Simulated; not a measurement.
# O2Rh, r2SCAN50: a self-consistent calculation at fixed positions

Program: an electronic-structure code (development build), plane waves with its own PAW datasets. The cell is a known structure type with other elements put in, at an estimated volume. It was generated, and needn't be a real material.

## Input

Lengths are in Å, energies in eV and positions fractional. Keys for the starting density, mixing and convergence are left out.

```yaml
crystal:
  lattice:
    - [2.99526879, 0.0, 0.0]
    - [-1.49763439, 2.59398027, 0.0]
    - [0.0, 0.0, 4.02042435]
  atoms:
    - { symbol: O, position: [0.3333, 0.6667, 0.25] }
    - { symbol: O, position: [0.6667, 0.3333, 0.75] }
    - { symbol: Rh, position: [0.0, 0.0, 0.0] }
kpoints:
  mp_grid: { grid: [5, 5, 3], shift: [0, 0, 0] }
magnetization:
  spin_polarized: false
scf:
  occupations: { method: fermi_dirac }
hamiltonian:
  pseudopotentials: { kind: paw }
  xc: r2scan50
basis:
  ecutwfc: 500
```

## Result

The hybrid ran on the mesh above. Its free energy and density were then corrected to a 7×7×5 mesh, by adding the change that an r2SCAN run showed between the two meshes.

- Free energy: -7543.4272 eV per cell, -2514.4757 eV per atom (its zero depends on the PAW datasets)
- Valence electrons: 29
- k-points at the start of the run: 24
- Spin: not polarised

Electrons near each atom are the smooth valence density's integral over a sphere (radii in Å: O 0.95, Rh 1.40). The spheres may overlap, only waves up to 11 Å⁻¹ are summed, and the values aren't ionic charges.

| Atom | Electrons |
|---|---|
| O 1 | 5.70 |
| O 2 | 5.70 |
| Rh 3 | 16.79 |

Long-wave Fourier components of the smooth valence density, as the integral over the cell of the density times exp(-iG·r), in electrons:

| h k l | d, Å | Re | Im |
|---|---|---|---|
| 0 0 1 | 4.020 | 12.6 | 0.00 |
| 0 1 0 | 2.594 | 5.18 | 0.00 |
| 1 0 0 | 2.594 | 5.18 | 0.00 |
| 1 -1 0 | 2.594 | 5.18 | 0.00 |
| 0 1 1 | 2.180 | 13.2 | 0.00 |
| 0 1 -1 | 2.180 | 1.74 | 0.00 |
| 1 0 1 | 2.180 | 1.74 | 0.00 |
| 1 0 -1 | 2.180 | 13.2 | 0.00 |
| 1 -1 1 | 2.180 | 13.3 | 0.00 |
| 1 -1 -1 | 2.180 | 1.75 | 0.00 |
| 0 0 2 | 2.010 | 0.76 | 0.00 |
| 0 1 2 | 1.589 | 6.31 | 0.00 |
| 0 1 -2 | 1.589 | 6.38 | 0.00 |
| 1 0 2 | 1.589 | 6.38 | 0.00 |

This state isn't known to be the ground state.
